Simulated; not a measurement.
# PbTi, a composed functional: a self-consistent calculation at fixed positions

Program: an electronic-structure code (development build), plane waves with its own PAW datasets. The cell is a known structure type with other elements put in, at an estimated volume. It was generated, and needn't be a real material.

## Input

Lengths are in Å, energies in eV and positions fractional. Keys for the starting density, mixing and convergence are left out.

```yaml
crystal:
  lattice:
    - [3.680019, 0.0, 0.0]
    - [0.0, 3.680019, 0.0]
    - [0.0, 0.0, 3.680019]
  atoms:
    - { symbol: Pb, position: [0.0, 0.0, 0.0] }
    - { symbol: Ti, position: [0.5, 0.5, 0.5] }
kpoints:
  mp_grid: { grid: [3, 3, 3], shift: [0, 0, 0] }
magnetization:
  spin_polarized: false
scf:
  occupations: { method: fermi_dirac }
hamiltonian:
  pseudopotentials: { kind: paw }
  xc:
    exchange: pbe
    correlation: pbe
    exx: { coeff: 0.338, omega: 0.161 }
basis:
  ecutwfc: 420
```

## Result

The hybrid ran on the mesh above. Its free energy and density were then corrected to a 5×5×5 mesh, by adding the change that a PBE run showed between the two meshes.

- Free energy: -14409.2858 eV per cell, -7204.6429 eV per atom (its zero depends on the PAW datasets)
- Valence electrons: 26
- k-points at the start of the run: 4
- Spin: not polarised

Electrons near each atom are the smooth valence density's integral over a sphere (radii in Å: Pb 1.40, Ti 1.40). The spheres may overlap, only waves up to 11 Å⁻¹ are summed, and the values aren't ionic charges.

| Atom | Electrons |
|---|---|
| Pb 1 | 12.07 |
| Ti 2 | 10.40 |

Long-wave Fourier components of the smooth valence density, as its integral over the cell times exp(-iG·r), in electrons:

| h k l | d, Å | Re | Im |
|---|---|---|---|
| 0 0 1 | 3.680 | 0.76 | 0.00 |
| 0 1 0 | 3.680 | 0.76 | 0.00 |
| 1 0 0 | 3.680 | 0.76 | 0.00 |
| 0 1 1 | 2.602 | 12.6 | 0.00 |
| 0 1 -1 | 2.602 | 12.6 | 0.00 |
| 1 0 1 | 2.602 | 12.6 | 0.00 |
| 1 0 -1 | 2.602 | 12.6 | 0.00 |
| 1 1 0 | 2.602 | 12.6 | 0.00 |
| 1 -1 0 | 2.602 | 12.6 | 0.00 |
| 1 1 1 | 2.125 | -0.42 | 0.00 |
| 1 1 -1 | 2.125 | -0.42 | 0.00 |
| 1 -1 1 | 2.125 | -0.42 | 0.00 |
| 1 -1 -1 | 2.125 | -0.42 | 0.00 |
| 0 0 2 | 1.840 | 8.08 | 0.00 |

A later search on this cell and these settings reached a state 166 meV per atom lower, so the state above isn't the ground state.
